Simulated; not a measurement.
# Cr2Fe2O6, r2SCAN: a self-consistent calculation at fixed positions

Program: an electronic-structure code (development build), plane waves with its own PAW datasets. The cell matches entry 2107479 of the Crystallography Open Database, at 0.988 times its volume per atom.

## Input

Lengths are in Å, energies in eV and positions fractional. Keys for the starting density, mixing and convergence are left out.

```yaml
crystal:
  lattice:
    - [2.52860769, 1.45988869, 4.63589367]
    - [-2.52860769, 1.45988869, 4.63589367]
    - [0.0, -2.91978734, 4.63589367]
  atoms:
    - { symbol: Cr, position: [0.35412, 0.35412, 0.35412] }
    - { symbol: Cr, position: [0.64588, 0.64588, 0.64588] }
    - { symbol: Fe, position: [0.14523, 0.14523, 0.14523] }
    - { symbol: Fe, position: [0.85477, 0.85477, 0.85477] }
    - { symbol: O, position: [0.55162, 0.93892, 0.26852] }
    - { symbol: O, position: [0.26852, 0.55162, 0.93892] }
    - { symbol: O, position: [0.93892, 0.26852, 0.55162] }
    - { symbol: O, position: [0.44838, 0.06108, 0.73148] }
    - { symbol: O, position: [0.73148, 0.44838, 0.06108] }
    - { symbol: O, position: [0.06108, 0.73148, 0.44838] }
kpoints:
  mp_grid: { grid: [4, 4, 4], shift: [0.0, 0.0, 0.0] }
magnetization:
  spin_polarized: true
scf:
  occupations: { method: fermi_dirac }
hamiltonian:
  pseudopotentials: { kind: paw }
  xc: r2scan
basis:
  ecutwfc: 500
```

## Result

- Free energy: -19153.1621 eV per cell, -1915.3162 eV per atom (its zero depends on the PAW datasets)
- Energy extrapolated to zero smearing: -19153.1527 eV per cell
- Valence electrons: 96
- k-points at the start of the run: 14
- Spin: collinear
- Total spin moment of the cell: about 4.0 μB

Electrons near each atom are the smooth valence density's integral over a sphere (radii in Å: Cr 1.40, Fe 1.40, O 0.95). The spheres may overlap, only waves up to 11 Å⁻¹ are summed, and the values aren't ionic charges. The spin moments are the program's own, from other spheres that don't overlap.

| Atom | Electrons | Spin moment, μB |
|---|---|---|
| Cr 1 | 14.15 | -2.19 |
| Cr 2 | 14.15 | -2.19 |
| Fe 3 | 15.45 | 3.83 |
| Fe 4 | 15.45 | 3.83 |
| O 5 | 5.76 | 0.18 |
| O 6 | 5.76 | 0.18 |
| O 7 | 5.76 | 0.18 |
| O 8 | 5.76 | 0.18 |
| O 9 | 5.76 | 0.18 |
| O 10 | 5.76 | 0.18 |

Long-wave Fourier components of the smooth valence density, as the integral over the cell of the density times exp(-iG·r), in electrons:

| h k l | d, Å | Re | Im |
|---|---|---|---|
| 1 1 1 | 4.636 | -1.68 | 0.00 |
| 0 0 1 | 4.177 | 1.03 | 0.00 |
| 0 1 0 | 4.177 | 1.03 | 0.00 |
| 1 0 0 | 4.177 | 1.03 | 0.00 |
| 0 1 1 | 3.706 | -14.6 | 0.00 |
| 1 0 1 | 3.706 | -14.6 | 0.00 |
| 1 1 0 | 3.706 | -14.6 | 0.00 |
| 1 1 2 | 2.723 | -31.0 | 0.00 |
| 1 2 1 | 2.723 | -31.0 | 0.00 |
| 2 1 1 | 2.723 | -31.0 | 0.00 |
| 0 1 -1 | 2.529 | 25.1 | 0.00 |
| 1 0 -1 | 2.529 | 25.1 | 0.00 |
| 1 -1 0 | 2.529 | 25.1 | 0.00 |
| 1 2 2 | 2.348 | -0.09 | 0.00 |

This state isn't known to be the ground state.
